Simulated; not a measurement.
# Sb2Ag2Mg2Te2I2Bi2, PBE: a self-consistent calculation at fixed positions

Program: an electronic-structure code (development build), plane waves with its own PAW datasets. The cell is a stack of two films. It was generated, and needn't be a real material.

## Input

Lengths are in Å, energies in eV and positions fractional. Keys for the starting density, mixing and convergence are left out.

```yaml
crystal:
  lattice:
    - [4.388703, 0.003019, 0.021288]
    - [0.004727, 6.860458, -0.085953]
    - [0.060842, -0.156901, 12.105276]
  atoms:
    - { symbol: Sb, position: [0.45341, 0.655036, 0.094405] }
    - { symbol: Sb, position: [0.024549, 0.207969, 0.273355] }
    - { symbol: Ag, position: [0.490399, 0.957729, 0.250372] }
    - { symbol: Ag, position: [0.933156, 0.943979, 0.098345] }
    - { symbol: Mg, position: [0.549986, 0.295997, 0.103439] }
    - { symbol: Mg, position: [0.988658, 0.619789, 0.271341] }
    - { symbol: Te, position: [0.324909, 0.802987, 0.656591] }
    - { symbol: Te, position: [0.810222, 0.79167, 0.934489] }
    - { symbol: I, position: [0.771685, 0.110066, 0.554892] }
    - { symbol: I, position: [0.344564, 0.162847, 0.848332] }
    - { symbol: Bi, position: [0.262827, 0.431059, 0.447271] }
    - { symbol: Bi, position: [0.748633, 0.388048, 0.760653] }
kpoints:
  mp_grid: { grid: [4, 3, 2], shift: [0.5, 0.0, 0.5] }
magnetization:
  spin_polarized: false
scf:
  occupations: { method: fermi_dirac }
  lower_state_search: "off"
hamiltonian:
  pseudopotentials: { kind: paw }
  xc: pbe
basis:
  ecutwfc: 420
```

## Result

- Free energy: -85772.2843 eV per cell, -7147.6904 eV per atom (its zero depends on the PAW datasets)
- Energy extrapolated to zero smearing: -85772.1827 eV per cell
- Valence electrons: 184
- k-points at the start of the run: 12
- Spin: not polarised

Electrons near each atom are the smooth valence density's integral over a sphere (radii in Å: Sb 1.40, Ag 1.40, Mg 1.40, Te 1.40, I 1.40, Bi 1.40). The spheres may overlap, only waves up to 11 Å⁻¹ are summed, and the values aren't ionic charges.

| Atom | Electrons |
|---|---|
| Sb 1 | 13.29 |
| Sb 2 | 13.25 |
| Ag 3 | 18.14 |
| Ag 4 | 18.42 |
| Mg 5 | 8.94 |
| Mg 6 | 8.89 |
| Te 7 | 13.93 |
| Te 8 | 14.33 |
| I 9 | 15.02 |
| I 10 | 15.16 |
| Bi 11 | 12.78 |
| Bi 12 | 12.77 |

Long-wave Fourier components of the smooth valence density, as its integral over the cell times exp(-iG·r), in electrons:

| h k l | d, Å | Re | Im |
|---|---|---|---|
| 0 0 1 | 12.102 | 18.3 | -19.5 |
| 0 1 0 | 6.859 | 26.0 | -2.85 |
| 0 0 2 | 6.051 | -17.1 | -19.2 |
| 0 1 -1 | 6.033 | 4.19 | 26.3 |
| 0 1 1 | 5.903 | 15.6 | 11.2 |
| 0 1 -2 | 4.596 | -23.1 | 23.6 |
| 0 1 2 | 4.481 | 15.2 | -6.20 |
| 1 0 0 | 4.388 | -8.06 | 5.94 |
| 1 0 1 | 4.139 | -7.94 | 4.20 |
| 1 0 -1 | 4.113 | -0.44 | 21.7 |
| 0 0 3 | 4.034 | -12.3 | 8.63 |
| 1 1 0 | 3.699 | 2.87 | 8.74 |
| 1 -1 0 | 3.694 | -0.58 | 10.5 |
| 1 0 2 | 3.569 | 13.3 | 17.7 |

This state isn't known to be the ground state.
